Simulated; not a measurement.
# Ba2Tb2F12, PBE: a self-consistent calculation at fixed positions

Program: an electronic-structure code (development build), plane waves with its own PAW datasets. The cell is strained, with displaced atoms. It was generated, and needn't be a real material.

## Input

Lengths are in Å, energies in eV and positions fractional. Keys for the starting density, mixing and convergence are left out.

```yaml
crystal:
  lattice:
    - [3.703308, 5.694675, -0.256722]
    - [4.051743, -5.929558, 0.142228]
    - [0.081484, 0.191398, -5.615341]
  atoms:
    - { symbol: Ba, position: [0.272259, 0.750528, 0.534284] }
    - { symbol: Ba, position: [0.75342, 0.24831, 0.463349] }
    - { symbol: Tb, position: [0.232732, 0.245194, 0.993044] }
    - { symbol: Tb, position: [0.75866, 0.752239, 0.985456] }
    - { symbol: F, position: [0.434045, 0.550384, 0.812753] }
    - { symbol: F, position: [0.070492, 0.948399, 0.825601] }
    - { symbol: F, position: [0.57986, 0.447506, 0.143562] }
    - { symbol: F, position: [0.924526, 0.073102, 0.151769] }
    - { symbol: F, position: [0.666379, 0.937953, 0.752909] }
    - { symbol: F, position: [0.83733, 0.579675, 0.747105] }
    - { symbol: F, position: [0.91734, 0.671361, 0.250168] }
    - { symbol: F, position: [0.547505, 0.806385, 0.256404] }
    - { symbol: F, position: [0.315238, 0.068782, 0.254542] }
    - { symbol: F, position: [0.168199, 0.462438, 0.235512] }
    - { symbol: F, position: [0.063959, 0.313546, 0.765251] }
    - { symbol: F, position: [0.427073, 0.169032, 0.716911] }
kpoints:
  mp_grid: { grid: [3, 3, 3], shift: [0.0, 0.0, 0.5] }
magnetization:
  spin_polarized: false
scf:
  occupations: { method: fermi_dirac }
  lower_state_search: "off"
hamiltonian:
  pseudopotentials: { kind: paw }
  xc: pbe
basis:
  ecutwfc: 420
```

## Result

- Free energy: -41497.0037 eV per cell, -2593.5627 eV per atom (its zero depends on the PAW datasets)
- Energy extrapolated to zero smearing: -41496.2164 eV per cell
- Valence electrons: 142
- k-points at the start of the run: 14
- Spin: not polarised

Electrons near each atom are the smooth valence density's integral over a sphere (radii in Å: Ba 1.40, Tb 1.40, F 0.96). The spheres may overlap, only waves up to 11 Å⁻¹ are summed, and the values aren't ionic charges.

| Atom | Electrons |
|---|---|
| Ba 1 | 7.40 |
| Ba 2 | 7.35 |
| Tb 3 | 17.12 |
| Tb 4 | 17.13 |
| F 5 | 6.68 |
| F 6 | 6.73 |
| F 7 | 6.67 |
| F 8 | 6.74 |
| F 9 | 6.68 |
| F 10 | 6.73 |
| F 11 | 6.66 |
| F 12 | 6.73 |
| F 13 | 6.65 |
| F 14 | 6.70 |
| F 15 | 6.72 |
| F 16 | 6.71 |

Long-wave Fourier components of the smooth valence density, as its integral over the cell times exp(-iG·r), in electrons:

| h k l | d, Å | Re | Im |
|---|---|---|---|
| 0 1 0 | 6.629 | 0.18 | 0.67 |
| 1 0 0 | 6.261 | 2.02 | 0.04 |
| 1 -1 0 | 5.794 | 32.5 | 1.73 |
| 0 0 1 | 5.603 | 30.8 | 3.26 |
| 1 0 1 | 4.314 | 4.67 | 0.99 |
| 0 1 -1 | 4.305 | -3.40 | -3.01 |
| 0 1 1 | 4.254 | 1.55 | 0.95 |
| 1 -1 1 | 4.176 | 46.9 | 6.16 |
| 1 0 -1 | 4.049 | 5.98 | 1.53 |
| 1 -1 -1 | 3.894 | 45.0 | -2.23 |
| 1 1 0 | 3.871 | -29.8 | -4.08 |
| 1 -2 0 | 3.545 | -0.61 | 0.25 |
| 2 -1 0 | 3.374 | 4.12 | 0.25 |
| 0 2 0 | 3.314 | -13.9 | -5.84 |

This state isn't known to be the ground state.
